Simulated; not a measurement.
# RuGa8Yb2, a composed functional: a self-consistent calculation at fixed positions

Program: an electronic-structure code (development build), plane waves with its own PAW datasets. The cell is a known structure type with other elements put in, at an estimated volume. It was generated, and needn't be a real material.

## Input

Lengths are in Å, energies in eV and positions fractional. Keys for the starting density, mixing and convergence are left out.

```yaml
crystal:
  lattice:
    - [4.26773, 0.0, 0.0]
    - [0.0, 4.26773, 0.0]
    - [0.0, 0.0, 11.175942]
  atoms:
    - { symbol: Ru, position: [0.0, 0.0, 0.0] }
    - { symbol: Ga, position: [0.0, 0.5, 0.1085] }
    - { symbol: Ga, position: [0.5, 0.0, 0.1085] }
    - { symbol: Ga, position: [0.0, 0.5, 0.8915] }
    - { symbol: Ga, position: [0.5, 0.0, 0.8915] }
    - { symbol: Ga, position: [0.5, 0.5, 0.283] }
    - { symbol: Ga, position: [0.5, 0.5, 0.717] }
    - { symbol: Yb, position: [0.0, 0.0, 0.315] }
    - { symbol: Yb, position: [0.0, 0.0, 0.685] }
    - { symbol: Ga, position: [0.0, 0.5, 0.5] }
    - { symbol: Ga, position: [0.5, 0.0, 0.5] }
kpoints:
  mp_grid: { grid: [4, 4, 2], shift: [0.5, 0.5, 0.0] }
magnetization:
  spin_polarized: false
scf:
  occupations: { method: cold, width: 0.0217 }
  lower_state_search: standard
hamiltonian:
  pseudopotentials: { kind: paw }
  xc: { exchange: r2scan, correlation: pbe }
basis:
  ecutwfc: 500
```

## Result

- Free energy: -63818.7962 eV per cell, -5801.7087 eV per atom (its zero depends on the PAW datasets)
- Energy extrapolated to zero smearing: -63818.7953 eV per cell
- Valence electrons: 168
- k-points at the start of the run: 6
- Spin: not polarised

Electrons near each atom are the smooth valence density's integral over a sphere (radii in Å: Ru 1.40, Ga 1.40, Yb 1.40). The spheres may overlap, only waves up to 11 Å⁻¹ are summed, and the values aren't ionic charges.

| Atom | Electrons |
|---|---|
| Ru 1 | 15.72 |
| Ga 2 | 12.31 |
| Ga 3 | 12.31 |
| Ga 4 | 12.31 |
| Ga 5 | 12.31 |
| Ga 6 | 11.99 |
| Ga 7 | 11.99 |
| Yb 8 | 22.10 |
| Yb 9 | 22.10 |
| Ga 10 | 11.94 |
| Ga 11 | 11.94 |

Long-wave Fourier components of the smooth valence density, as its integral over the cell times exp(-iG·r), in electrons:

| h k l | d, Å | Re | Im |
|---|---|---|---|
| 0 0 1 | 11.176 | 5.71 | 0.00 |
| 0 0 2 | 5.588 | -3.73 | 0.00 |
| 0 1 0 | 4.268 | 30.1 | 0.00 |
| 1 0 0 | 4.268 | 30.1 | 0.00 |
| 0 1 1 | 3.987 | 1.29 | 0.00 |
| 0 1 -1 | 3.987 | 1.29 | 0.00 |
| 1 0 1 | 3.987 | 1.29 | 0.00 |
| 1 0 -1 | 3.987 | 1.29 | 0.00 |
| 0 0 3 | 3.725 | 19.3 | 0.00 |
| 0 1 2 | 3.392 | 4.55 | 0.00 |
| 0 1 -2 | 3.392 | 4.55 | 0.00 |
| 1 0 2 | 3.392 | 4.55 | 0.00 |
| 1 0 -2 | 3.392 | 4.55 | 0.00 |
| 1 1 0 | 3.018 | 6.17 | 0.00 |

This state isn't known to be the ground state.
